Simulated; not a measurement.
# Tl2Se6Sr4, PBE: a self-consistent calculation at fixed positions

Program: an electronic-structure code (development build), plane waves with its own PAW datasets. The cell is a known structure type with other elements put in, then strained and with its atoms displaced. It was generated, and needn't be a real material.

## Input

Lengths are in Å, energies in eV and positions fractional. Keys for the starting density, mixing and convergence are left out.

```yaml
crystal:
  lattice:
    - [5.647865, -0.023086, 0.074843]
    - [-0.027498, 6.847803, -0.018552]
    - [0.119605, -0.024889, 9.332994]
  atoms:
    - { symbol: Tl, position: [0.253759, 0.503072, 0.572121] }
    - { symbol: Tl, position: [0.758681, 0.499432, 0.424212] }
    - { symbol: Se, position: [0.248478, 0.217824, 0.788043] }
    - { symbol: Se, position: [0.264676, 0.774385, 0.775627] }
    - { symbol: Se, position: [0.754284, 0.790533, 0.220679] }
    - { symbol: Se, position: [0.751244, 0.213352, 0.212343] }
    - { symbol: Se, position: [0.99502, 0.005075, 0.005921] }
    - { symbol: Se, position: [0.501437, 0.003575, 0.002092] }
    - { symbol: Sr, position: [0.241957, 0.999954, 0.37347] }
    - { symbol: Sr, position: [0.762421, 0.986103, 0.626717] }
    - { symbol: Sr, position: [0.251991, 0.505937, 0.12698] }
    - { symbol: Sr, position: [0.756995, 0.502691, 0.87964] }
kpoints:
  mp_grid: { grid: [3, 3, 2], shift: [0.0, 0.5, 0.5] }
magnetization:
  spin_polarized: false
scf:
  occupations: { method: fermi_dirac }
  lower_state_search: "off"
hamiltonian:
  pseudopotentials: { kind: paw }
  xc: pbe
basis:
  ecutwfc: 420
```

## Result

- Free energy: -69884.8058 eV per cell, -5823.7338 eV per atom (its zero depends on the PAW datasets)
- Energy extrapolated to zero smearing: -69884.7049 eV per cell
- Valence electrons: 162
- k-points at the start of the run: 9
- Spin: not polarised

Electrons near each atom are the smooth valence density's integral over a sphere (radii in Å: Tl 1.40, Se 1.40, Sr 1.40). The spheres may overlap, only waves up to 11 Å⁻¹ are summed, and the values aren't ionic charges.

| Atom | Electrons |
|---|---|
| Tl 1 | 11.35 |
| Tl 2 | 11.33 |
| Se 3 | 14.90 |
| Se 4 | 14.95 |
| Se 5 | 14.93 |
| Se 6 | 14.94 |
| Se 7 | 14.87 |
| Se 8 | 14.86 |
| Sr 9 | 7.94 |
| Sr 10 | 7.94 |
| Sr 11 | 7.93 |
| Sr 12 | 7.93 |

Long-wave Fourier components of the smooth valence density, as its integral over the cell times exp(-iG·r), in electrons:

| h k l | d, Å | Re | Im |
|---|---|---|---|
| 0 0 1 | 9.331 | 21.7 | -1.21 |
| 0 1 0 | 6.848 | 18.9 | 0.57 |
| 1 0 0 | 5.646 | 0.84 | 0.56 |
| 0 1 -1 | 5.534 | 29.4 | -0.82 |
| 0 1 1 | 5.507 | 27.9 | -4.85 |
| 1 0 1 | 4.887 | 42.1 | -0.71 |
| 1 0 -1 | 4.776 | -43.6 | 2.98 |
| 0 0 2 | 4.665 | -10.9 | -1.57 |
| 1 -1 0 | 4.373 | 0.32 | 3.32 |
| 1 1 0 | 4.339 | 0.19 | 0.97 |
| 1 -1 1 | 3.996 | 0.23 | 0.78 |
| 1 1 1 | 3.960 | 3.15 | -0.31 |
| 1 -1 -1 | 3.925 | -1.22 | 1.06 |
| 1 1 -1 | 3.910 | -4.13 | 0.87 |

This state isn't known to be the ground state.
